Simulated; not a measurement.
# Ta12, a composed functional: a self-consistent calculation at fixed positions

Program: an electronic-structure code (development build), plane waves with its own PAW datasets. The cell is a slab in vacuum. It was generated, and needn't be a real material.

## Input

Lengths are in Å, energies in eV and positions fractional. Keys for the starting density, mixing and convergence are left out.

```yaml
crystal:
  lattice:
    - [2.848962, 0.0, 0.0]
    - [1.540743, 2.516127, 0.0]
    - [0.0, 0.0, 43.58800358]
  atoms:
    - { symbol: Ta, position: [0.150652, 0.157046, 0.19500779] }
    - { symbol: Ta, position: [0.441788, 0.435342, 0.25352984] }
    - { symbol: Ta, position: [0.752639, 0.757615, 0.31228865] }
    - { symbol: Ta, position: [0.113567, 0.036124, 0.36509765] }
    - { symbol: Ta, position: [0.454264, 0.265902, 0.41845322] }
    - { symbol: Ta, position: [0.737454, 0.664648, 0.47728421] }
    - { symbol: Ta, position: [0.05648, 0.885065, 0.52875274] }
    - { symbol: Ta, position: [0.3667, 0.237031, 0.5872167] }
    - { symbol: Ta, position: [0.705473, 0.421835, 0.64037424] }
    - { symbol: Ta, position: [0.99044, 0.783455, 0.69387944] }
    - { symbol: Ta, position: [0.275141, 0.129299, 0.75008934] }
    - { symbol: Ta, position: [0.607851, 0.454084, 0.80499222] }
kpoints:
  mp_grid: { grid: [7, 7, 1], shift: [0.5, 0.5, 0.0] }
magnetization:
  spin_polarized: false
scf:
  occupations: { method: fermi_dirac }
  lower_state_search: "off"
hamiltonian:
  pseudopotentials: { kind: paw }
  xc:
    exchange: { pbe: { weight: 1.0, kappa: 0.532, mu: 0.197 } }
    correlation: lda
efield:
  axis: 3
  dipole_correction: true
  amplitude: 0.156
basis:
  ecutwfc: 420
```

## Result

- Free energy: -119695.9940 eV per cell, -9974.6662 eV per atom (its zero depends on the PAW datasets)
- Energy extrapolated to zero smearing: -119695.7447 eV per cell
- Valence electrons: 156
- k-points at the start of the run: 25
- Spin: not polarised

Electrons near each atom are the smooth valence density's integral over a sphere (radii in Å: Ta 1.40). The spheres may overlap, only waves up to 11 Å⁻¹ are summed, and the values aren't ionic charges.

| Atom | Electrons |
|---|---|
| Ta 1 | 11.28 |
| Ta 2 | 11.38 |
| Ta 3 | 11.51 |
| Ta 4 | 11.63 |
| Ta 5 | 11.50 |
| Ta 6 | 11.56 |
| Ta 7 | 11.57 |
| Ta 8 | 11.52 |
| Ta 9 | 11.62 |
| Ta 10 | 11.53 |
| Ta 11 | 11.49 |
| Ta 12 | 11.36 |

Long-wave Fourier components of the smooth valence density, as its integral over the cell times exp(-iG·r), in electrons:

| h k l | d, Å | Re | Im |
|---|---|---|---|
| 0 0 1 | 43.588 | -65.6 | 1.35 |
| 0 0 2 | 21.794 | -31.4 | 0.07 |
| 0 0 3 | 14.529 | 1.48 | -1.22 |
| 0 0 4 | 10.897 | 14.6 | -0.24 |
| 0 0 5 | 8.718 | 13.0 | 1.21 |
| 0 0 6 | 7.265 | 2.68 | -0.17 |
| 0 0 7 | 6.227 | -13.8 | -0.15 |
| 0 0 8 | 5.449 | -5.95 | -0.54 |
| 0 0 9 | 4.843 | -1.94 | 0.27 |
| 0 0 10 | 4.359 | 10.9 | -0.32 |
| 0 0 11 | 3.962 | 3.83 | 1.80 |
| 0 0 12 | 3.632 | 4.03 | -1.43 |
| 0 0 13 | 3.353 | -10.5 | -1.62 |
| 0 0 14 | 3.113 | -12.3 | 1.85 |

This state isn't known to be the ground state.
